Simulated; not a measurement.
# P2Co2Nb8, r2SCAN: a self-consistent calculation at fixed positions

Program: an electronic-structure code (development build), plane waves with its own PAW datasets. The cell matches entry 1533943 of the Crystallography Open Database, at 0.976 times its volume per atom.

## Input

Lengths are in Å, energies in eV and positions fractional. Keys for the starting density, mixing and convergence are left out.

```yaml
crystal:
  lattice:
    - [6.067864, 0.0, 0.0]
    - [0.0, 6.067864, 0.0]
    - [0.0, 0.0, 4.955058]
  atoms:
    - { symbol: P, position: [0.5, 0.5, 0.25] }
    - { symbol: P, position: [0.5, 0.5, 0.75] }
    - { symbol: Co, position: [0.0, 0.0, 0.25] }
    - { symbol: Co, position: [0.0, 0.0, 0.75] }
    - { symbol: Nb, position: [0.162, 0.662, 0.0] }
    - { symbol: Nb, position: [0.338, 0.162, 0.0] }
    - { symbol: Nb, position: [0.838, 0.338, 0.0] }
    - { symbol: Nb, position: [0.662, 0.838, 0.0] }
    - { symbol: Nb, position: [0.162, 0.338, 0.5] }
    - { symbol: Nb, position: [0.338, 0.838, 0.5] }
    - { symbol: Nb, position: [0.838, 0.662, 0.5] }
    - { symbol: Nb, position: [0.662, 0.162, 0.5] }
kpoints:
  mp_grid: { grid: [3, 3, 4], shift: [0.0, 0.0, 0.5] }
magnetization:
  spin_polarized: false
scf:
  occupations: { method: fermi_dirac }
  lower_state_search: "off"
hamiltonian:
  pseudopotentials: { kind: paw }
  xc: r2scan
basis:
  ecutwfc: 500
```

## Result

- Free energy: -48295.9268 eV per cell, -4024.6606 eV per atom (its zero depends on the PAW datasets)
- Energy extrapolated to zero smearing: -48295.7615 eV per cell
- Valence electrons: 148
- k-points at the start of the run: 6
- Spin: not polarised

Electrons near each atom are the smooth valence density's integral over a sphere (radii in Å: P 1.39, Co 1.39, Nb 1.40). The spheres may overlap, only waves up to 11 Å⁻¹ are summed, and the values aren't ionic charges.

| Atom | Electrons |
|---|---|
| P 1 | 5.35 |
| P 2 | 5.35 |
| Co 3 | 17.36 |
| Co 4 | 17.36 |
| Nb 5 | 11.52 |
| Nb 6 | 11.52 |
| Nb 7 | 11.52 |
| Nb 8 | 11.52 |
| Nb 9 | 11.52 |
| Nb 10 | 11.52 |
| Nb 11 | 11.52 |
| Nb 12 | 11.52 |

Long-wave Fourier components of the smooth valence density, as its integral over the cell times exp(-iG·r), in electrons:

| h k l | d, Å | Re | Im |
|---|---|---|---|
| 0 1 0 | 6.068 | 23.7 | 0.00 |
| 1 0 0 | 6.068 | 23.7 | 0.00 |
| 1 1 0 | 4.291 | 14.7 | 0.00 |
| 1 -1 0 | 4.291 | 14.7 | 0.00 |
| 0 2 0 | 3.034 | 4.31 | 0.00 |
| 2 0 0 | 3.034 | 4.31 | 0.00 |
| 1 2 0 | 2.714 | 21.1 | 0.00 |
| 1 -2 0 | 2.714 | 21.1 | 0.00 |
| 2 1 0 | 2.714 | 21.1 | 0.00 |
| 2 -1 0 | 2.714 | 21.1 | 0.00 |
| 0 0 2 | 2.478 | 17.4 | 0.00 |
| 1 2 1 | 2.380 | -30.1 | 0.00 |
| 1 2 -1 | 2.380 | -30.1 | 0.00 |
| 1 -2 1 | 2.380 | 30.1 | 0.00 |

This state isn't known to be the ground state.
